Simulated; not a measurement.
# FeO3La, r2SCAN with spin-orbit coupling: a self-consistent calculation at fixed positions

Program: an electronic-structure code (development build), plane waves with its own PAW datasets. The cell is a known structure type with other elements put in, at an estimated volume. It was generated, and needn't be a real material.

## Input

Lengths are in Å, energies in eV and positions fractional. Keys for the starting density, mixing and convergence are left out.

```yaml
crystal:
  lattice:
    - [3.98117, 0.0, 0.0]
    - [0.0, 3.98117, 0.0]
    - [0.0, 0.0, 3.98117]
  atoms:
    - { symbol: Fe, position: [0.5, 0.5, 0.5], spin: 4, spin_axis: [0.40608, 0.72873, -0.55141] }
    - { symbol: O, position: [0.5, 0.5, 0.0] }
    - { symbol: O, position: [0.0, 0.5, 0.5] }
    - { symbol: O, position: [0.5, 0.0, 0.5] }
    - { symbol: La, position: [0.0, 0.0, 0.0] }
kpoints:
  mp_grid: { grid: [5, 5, 5], shift: [0.0, 0.0, 0.0] }
magnetization:
  noncollinear: true
  spin_orbit: true
scf:
  occupations: { method: fermi_dirac }
hamiltonian:
  pseudopotentials: { kind: paw_fr }
  xc: r2scan
basis:
  ecutwfc: 500
```

## Result

- Free energy: -12446.3938 eV per cell, -2489.2788 eV per atom (its zero depends on the PAW datasets)
- Energy extrapolated to zero smearing: -12446.3612 eV per cell
- Valence electrons: 45
- k-points at the start of the run: 63
- Spin: spinor wavefunctions
- Total spin moment of the cell: about (1.8, 3.2, -2.4) μB

Electrons near each atom are the smooth valence density's integral over a sphere (radii in Å: Fe 1.40, O 0.95, La 1.40). The spheres may overlap, only waves up to 11 Å⁻¹ are summed, and the values aren't ionic charges. The spin moments are the program's own, under a smooth weight round each atom that overlaps its neighbours', so an atom can show some of a neighbour's spin and they needn't add up to the total.

| Atom | Electrons | Spin moment (x, y, z), μB |
|---|---|---|
| Fe 1 | 16.08 | 1.49, 2.68, -2.03 |
| O 2 | 5.71 | 0.17, 0.31, -0.23 |
| O 3 | 5.71 | 0.17, 0.31, -0.23 |
| O 4 | 5.71 | 0.17, 0.31, -0.23 |
| La 5 | 7.99 | 0.00, -0.01, 0.00 |

Long-wave Fourier components of the smooth valence density, as the integral over the cell of the density times exp(-iG·r), in electrons:

| h k l | d, Å | Re | Im |
|---|---|---|---|
| 0 0 1 | 3.981 | -12.2 | 0.00 |
| 0 1 0 | 3.981 | -12.2 | 0.00 |
| 1 0 0 | 3.981 | -12.2 | 0.00 |
| 0 1 1 | 2.815 | 9.99 | 0.00 |
| 0 1 -1 | 2.815 | 9.99 | 0.00 |
| 1 0 1 | 2.815 | 9.99 | 0.00 |
| 1 0 -1 | 2.815 | 9.99 | 0.00 |
| 1 1 0 | 2.815 | 9.99 | 0.00 |
| 1 -1 0 | 2.815 | 9.99 | 0.00 |
| 1 1 1 | 2.299 | 3.69 | 0.00 |
| 1 1 -1 | 2.299 | 3.69 | 0.00 |
| 1 -1 1 | 2.299 | 3.69 | 0.00 |
| 1 -1 -1 | 2.299 | 3.69 | 0.00 |
| 0 0 2 | 1.991 | 18.7 | 0.00 |

This state isn't known to be the ground state.
